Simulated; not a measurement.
# S2Mg, HSE06: a self-consistent calculation at fixed positions

Program: an electronic-structure code (development build), plane waves with its own PAW datasets. The cell is a known structure type with other elements put in, at an estimated volume. It was generated, and needn't be a real material.

## Input

Lengths are in Å, energies in eV and positions fractional. Keys for the starting density, mixing and convergence are left out.

```yaml
crystal:
  lattice:
    - [1.70666, 2.95602, 0.0]
    - [-1.70666, 2.95602, 0.0]
    - [0.0, -1.970677, 5.567015]
  atoms:
    - { symbol: S, position: [0.273, 0.273, 0.819] }
    - { symbol: S, position: [0.727, 0.727, 0.181] }
    - { symbol: Mg, position: [0.0, 0.0, 0.0] }
kpoints:
  mp_grid: { grid: [4, 4, 2], shift: [0, 0, 0] }
magnetization:
  spin_polarized: false
scf:
  occupations: { method: fermi_dirac }
hamiltonian:
  pseudopotentials: { kind: paw }
  xc: hse06
basis:
  ecutwfc: 420
```

## Result

The hybrid ran on the mesh above. Its free energy and density were then corrected to a 6×6×3 mesh, by adding the change that a PBE run showed between the two meshes.

- Free energy: -3727.1823 eV per cell, -1242.3941 eV per atom (its zero depends on the PAW datasets)
- Valence electrons: 22
- k-points at the start of the run: 14
- Spin: not polarised

Electrons near each atom are the smooth valence density's integral over a sphere (radii in Å: S 1.32, Mg 1.40). The spheres may overlap, only waves up to 11 Å⁻¹ are summed, and the values aren't ionic charges.

| Atom | Electrons |
|---|---|
| S 1 | 5.41 |
| S 2 | 5.41 |
| Mg 3 | 10.44 |

Long-wave Fourier components of the smooth valence density, as its integral over the cell times exp(-iG·r), in electrons:

| h k l | d, Å | Re | Im |
|---|---|---|---|
| 0 0 1 | 5.567 | 12.7 | 0.00 |
| 1 0 0 | 2.911 | 6.31 | 0.00 |
| 1 1 -1 | 2.911 | 6.31 | 0.00 |
| 0 1 0 | 2.911 | 6.31 | 0.00 |
| 1 0 -1 | 2.787 | 2.61 | 0.00 |
| 1 1 0 | 2.787 | 2.62 | 0.00 |
| 0 1 -1 | 2.787 | 2.61 | 0.00 |
| 0 0 2 | 2.784 | 3.93 | 0.00 |
| 1 0 1 | 2.413 | 9.09 | 0.00 |
| 0 1 1 | 2.413 | 9.09 | 0.00 |
| 1 1 -2 | 2.413 | 9.08 | 0.00 |
| 1 0 -2 | 2.214 | 4.34 | 0.00 |
| 0 1 -2 | 2.214 | 4.34 | 0.00 |
| 1 1 1 | 2.214 | 4.35 | 0.00 |

This state isn't known to be the ground state.
